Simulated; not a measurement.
# N4Th4, a composed functional: a self-consistent calculation at fixed positions

Program: an electronic-structure code (development build), plane waves with its own PAW datasets. The cell is strained, with displaced atoms. It was generated, and needn't be a real material.

## Input

Lengths are in Å, energies in eV and positions fractional. Keys for the starting density, mixing and convergence are left out.

```yaml
crystal:
  lattice:
    - [-2.580813, 5.172815, 2.582807]
    - [2.587204, -2.588954, 5.1771]
    - [2.588786, 2.590422, -5.7e-05]
  atoms:
    - { symbol: "N", position: [0.998169, 0.028149, 0.932635] }
    - { symbol: "N", position: [0.019708, 0.512158, 0.477141] }
    - { symbol: "N", position: [0.487688, 0.726948, 0.717032] }
    - { symbol: "N", position: [0.509954, 0.241797, 0.255954] }
    - { symbol: Th, position: [0.24583, 0.383371, 0.872019] }
    - { symbol: Th, position: [0.258673, 0.855972, 0.366086] }
    - { symbol: Th, position: [0.735184, 0.11821, 0.610462] }
    - { symbol: Th, position: [0.767534, 0.625484, 0.08114] }
kpoints:
  mp_grid: { grid: [3, 3, 5], shift: [0.5, 0.0, 0.5] }
magnetization:
  spin_polarized: false
scf:
  occupations: { method: fermi_dirac }
  lower_state_search: "off"
hamiltonian:
  pseudopotentials: { kind: paw }
  xc:
    exchange: { pbe: { weight: 1.0, kappa: 1.077, mu: 0.1826 } }
    correlation: lyp
basis:
  ecutwfc: 420
```

## Result

- Free energy: -54132.5563 eV per cell, -6766.5695 eV per atom (its zero depends on the PAW datasets)
- Energy extrapolated to zero smearing: -54132.4989 eV per cell
- Valence electrons: 68
- k-points at the start of the run: 23
- Spin: not polarised

Electrons near each atom are the smooth valence density's integral over a sphere (radii in Å: N 1.02, Th 1.40). The spheres may overlap, only waves up to 11 Å⁻¹ are summed, and the values aren't ionic charges.

| Atom | Electrons |
|---|---|
| N 1 | 4.83 |
| N 2 | 4.93 |
| N 3 | 4.90 |
| N 4 | 4.85 |
| Th 5 | 8.72 |
| Th 6 | 8.72 |
| Th 7 | 8.70 |
| Th 8 | 8.66 |

Long-wave Fourier components of the smooth valence density, as its integral over the cell times exp(-iG·r), in electrons:

| h k l | d, Å | Re | Im |
|---|---|---|---|
| 0 1 0 | 6.243 | -1.32 | 0.85 |
| 1 0 0 | 5.967 | -0.11 | -0.67 |
| 1 -1 0 | 4.747 | -2.40 | 1.65 |
| 1 1 0 | 3.981 | 0.30 | 1.80 |
| 1 0 1 | 3.502 | 1.41 | 1.82 |
| 0 0 1 | 3.501 | -0.56 | 1.65 |
| 1 -1 1 | 3.123 | 0.79 | 2.60 |
| 0 1 1 | 3.122 | -0.99 | -0.34 |
| 0 2 0 | 3.122 | -0.31 | -3.34 |
| 0 1 -1 | 2.989 | -1.96 | -1.37 |
| 1 1 1 | 2.989 | -1.67 | 0.07 |
| 1 -2 0 | 2.988 | -1.52 | 1.03 |
| 2 0 0 | 2.984 | -1.35 | -0.35 |
| 2 -1 0 | 2.895 | 2.38 | 1.05 |

This state isn't known to be the ground state.
